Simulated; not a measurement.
# F6Rb2KSi, r2SCAN: a self-consistent calculation at fixed positions

Program: an electronic-structure code (development build), plane waves with its own PAW datasets. The cell is a known structure type with other elements put in, then strained and with its atoms displaced. It was generated, and needn't be a real material.

## Input

Lengths are in Å, energies in eV and positions fractional. Keys for the starting density, mixing and convergence are left out.

```yaml
crystal:
  lattice:
    - [-0.067081, 4.455842, 4.353493]
    - [4.468296, -0.11769, 4.404102]
    - [4.28023, 4.318385, 0.070376]
  atoms:
    - { symbol: F, position: [0.784806, 0.22906, 0.208238] }
    - { symbol: F, position: [0.215876, 0.770905, 0.231132] }
    - { symbol: F, position: [0.226262, 0.760353, 0.780398] }
    - { symbol: F, position: [0.778031, 0.221461, 0.766229] }
    - { symbol: F, position: [0.213487, 0.218755, 0.765364] }
    - { symbol: F, position: [0.7851, 0.783808, 0.214114] }
    - { symbol: Rb, position: [0.254104, 0.244396, 0.265581] }
    - { symbol: Rb, position: [0.749491, 0.745757, 0.769053] }
    - { symbol: K, position: [0.51088, 0.485961, 0.499348] }
    - { symbol: Si, position: [0.003669, 0.006432, 0.005376] }
kpoints:
  mp_grid: { grid: [4, 4, 4], shift: [0.0, 0.0, 0.5] }
magnetization:
  spin_polarized: false
scf:
  occupations: { method: fermi_dirac }
  lower_state_search: "off"
hamiltonian:
  pseudopotentials: { kind: paw }
  xc: r2scan
basis:
  ecutwfc: 500
```

## Result

- Free energy: -13606.4388 eV per cell, -1360.6439 eV per atom (its zero depends on the PAW datasets)
- Energy extrapolated to zero smearing: -13606.3840 eV per cell
- Valence electrons: 73
- k-points at the start of the run: 32
- Spin: not polarised

Electrons near each atom are the smooth valence density's integral over a sphere (radii in Å: F 0.96, Rb 1.40, K 1.40, Si 1.40). The spheres may overlap, only waves up to 11 Å⁻¹ are summed, and the values aren't ionic charges.

| Atom | Electrons |
|---|---|
| F 1 | 6.75 |
| F 2 | 6.72 |
| F 3 | 6.71 |
| F 4 | 6.72 |
| F 5 | 6.76 |
| F 6 | 6.74 |
| Rb 7 | 7.45 |
| Rb 8 | 7.45 |
| K 9 | 7.98 |
| Si 10 | 4.03 |

Long-wave Fourier components of the smooth valence density, as its integral over the cell times exp(-iG·r), in electrons:

| h k l | d, Å | Re | Im |
|---|---|---|---|
| 0 1 0 | 5.214 | 1.24 | -0.57 |
| 1 0 0 | 5.133 | 2.88 | 0.40 |
| 1 1 1 | 5.035 | 2.41 | 0.13 |
| 0 0 1 | 4.927 | 1.77 | 0.21 |
| 1 0 1 | 4.440 | 9.79 | 1.48 |
| 0 1 1 | 4.401 | 9.85 | 1.73 |
| 1 1 0 | 4.342 | 10.4 | 0.37 |
| 1 -1 0 | 3.220 | 5.10 | -0.27 |
| 1 2 1 | 3.135 | 5.26 | -0.44 |
| 2 1 1 | 3.113 | 5.64 | -2.61 |
| 0 1 -1 | 3.096 | 4.56 | 2.20 |
| 1 0 -1 | 3.049 | 5.11 | 1.90 |
| 1 1 2 | 3.039 | 4.18 | -1.59 |
| 1 -1 1 | 2.716 | -6.60 | 0.75 |

This state isn't known to be the ground state.
